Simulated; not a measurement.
# B2S4Hg, a composed functional: a self-consistent calculation at fixed positions

Program: an electronic-structure code (development build), plane waves with its own PAW datasets. The cell is a known structure type with other elements put in, at an estimated volume. It was generated, and needn't be a real material.

## Input

Lengths are in Å, energies in eV and positions fractional. Keys for the starting density, mixing and convergence are left out.

```yaml
crystal:
  lattice:
    - [0.0, 5.176918, 0.0]
    - [5.176918, 0.0, 0.0]
    - [2.588459, 2.588459, -4.882517]
  atoms:
    - { symbol: B, position: [0.75, 0.25, 0.5] }
    - { symbol: S, position: [0.375, 0.375, 0.75] }
    - { symbol: S, position: [0.625, 0.125, 0.25] }
    - { symbol: S, position: [0.875, 0.875, 0.75] }
    - { symbol: S, position: [0.125, 0.625, 0.25] }
    - { symbol: B, position: [0.5, 0.5, 0.0] }
    - { symbol: Hg, position: [0.0, 0.0, 0.0] }
kpoints:
  mp_grid: { grid: [3, 3, 2], shift: [0, 0, 0] }
magnetization:
  spin_polarized: false
scf:
  occupations: { method: fermi_dirac }
hamiltonian:
  pseudopotentials: { kind: paw }
  xc:
    exchange: pbe
    correlation: pbe
    exx: { coeff: 0.484, omega: 0.255 }
basis:
  ecutwfc: 420
```

## Result

The hybrid ran on the mesh above. Its free energy and density were then corrected to a 4×4×4 mesh, by adding the change that a PBE run showed between the two meshes.

- Free energy: -17740.8180 eV per cell, -2534.4026 eV per atom (its zero depends on the PAW datasets)
- Valence electrons: 50
- k-points at the start of the run: 10
- Spin: not polarised

Electrons near each atom are the smooth valence density's integral over a sphere (radii in Å: B 1.15, S 1.32, Hg 1.40). The spheres may overlap, only waves up to 11 Å⁻¹ are summed, and the values aren't ionic charges.

| Atom | Electrons |
|---|---|
| B 1 | 2.31 |
| S 2 | 5.49 |
| S 3 | 5.49 |
| S 4 | 5.49 |
| S 5 | 5.49 |
| B 6 | 2.29 |
| Hg 7 | 19.47 |

Long-wave Fourier components of the smooth valence density, as its integral over the cell times exp(-iG·r), in electrons:

| h k l | d, Å | Re | Im |
|---|---|---|---|
| 0 0 1 | 4.883 | 16.3 | 0.00 |
| 0 1 0 | 4.574 | 14.0 | -1.87 |
| 0 1 1 | 4.574 | 14.0 | 1.87 |
| 1 0 0 | 4.574 | 14.0 | 1.87 |
| 1 0 1 | 4.574 | 14.0 | -1.87 |
| 1 1 1 | 3.661 | 14.2 | 0.00 |
| 1 -1 0 | 3.661 | 14.2 | 0.00 |
| 1 1 0 | 2.929 | 14.6 | 9.93 |
| 1 1 2 | 2.929 | 14.5 | -9.94 |
| 1 -1 1 | 2.929 | 14.6 | 9.94 |
| 1 -1 -1 | 2.929 | 14.6 | -9.94 |
| 0 1 2 | 2.756 | 10.7 | -0.80 |
| 0 1 -1 | 2.756 | 10.7 | 0.80 |
| 1 0 2 | 2.756 | 10.7 | 0.80 |

This state isn't known to be the ground state.
